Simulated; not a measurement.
# Bi2La, r2SCAN: a self-consistent calculation at fixed positions

Program: an electronic-structure code (development build), plane waves with its own PAW datasets. The cell is a known structure type with other elements put in, then strained and with its atoms displaced. It was generated, and needn't be a real material.

## Input

Lengths are in Å, energies in eV and positions fractional. Keys for the starting density, mixing and convergence are left out.

```yaml
crystal:
  lattice:
    - [5.030777, -0.037187, -0.053923]
    - [-2.547594, 4.332691, -0.024744]
    - [-0.039681, -0.043935, 3.684637]
  atoms:
    - { symbol: Bi, position: [0.343521, 0.721934, 0.49249] }
    - { symbol: Bi, position: [0.629598, 0.31525, 0.564017] }
    - { symbol: La, position: [0.032963, 0.990912, 0.041777] }
kpoints:
  mp_grid: { grid: [4, 4, 5], shift: [0.5, 0.5, 0.0] }
magnetization:
  spin_polarized: false
scf:
  occupations: { method: methfessel_paxton, width: 0.1113 }
  lower_state_search: "off"
hamiltonian:
  pseudopotentials: { kind: paw }
  xc: r2scan
basis:
  ecutwfc: 500
```

## Result

- Free energy: -31086.3894 eV per cell, -10362.1298 eV per atom (its zero depends on the PAW datasets)
- Energy extrapolated to zero smearing: -31086.3897 eV per cell
- Valence electrons: 41
- k-points at the start of the run: 40
- Spin: not polarised

Electrons near each atom are the smooth valence density's integral over a sphere (radii in Å: Bi 1.40, La 1.40). The spheres may overlap, only waves up to 11 Å⁻¹ are summed, and the values aren't ionic charges.

| Atom | Electrons |
|---|---|
| Bi 1 | 13.20 |
| Bi 2 | 13.19 |
| La 3 | 8.36 |

Long-wave Fourier components of the smooth valence density, as its integral over the cell times exp(-iG·r), in electrons:

| h k l | d, Å | Re | Im |
|---|---|---|---|
| 1 -1 0 | 4.374 | -5.82 | -4.23 |
| 1 0 0 | 4.316 | -7.05 | -2.48 |
| 0 1 0 | 4.313 | 0.25 | 1.11 |
| 0 0 1 | 3.683 | -13.2 | 1.91 |
| 1 0 -1 | 2.845 | 14.8 | 3.20 |
| 0 1 -1 | 2.835 | 4.40 | 1.20 |
| 1 -1 -1 | 2.827 | 8.67 | 2.00 |
| 1 -1 1 | 2.808 | 13.8 | -1.51 |
| 0 1 1 | 2.768 | 10.1 | -2.77 |
| 1 0 1 | 2.760 | 9.15 | -2.11 |
| 2 -1 0 | 2.515 | 14.6 | 2.32 |
| 1 -2 0 | 2.513 | 14.2 | 2.91 |
| 1 1 0 | 2.480 | 14.3 | -0.78 |
| 2 -2 0 | 2.187 | -1.74 | -2.37 |

This state isn't known to be the ground state.
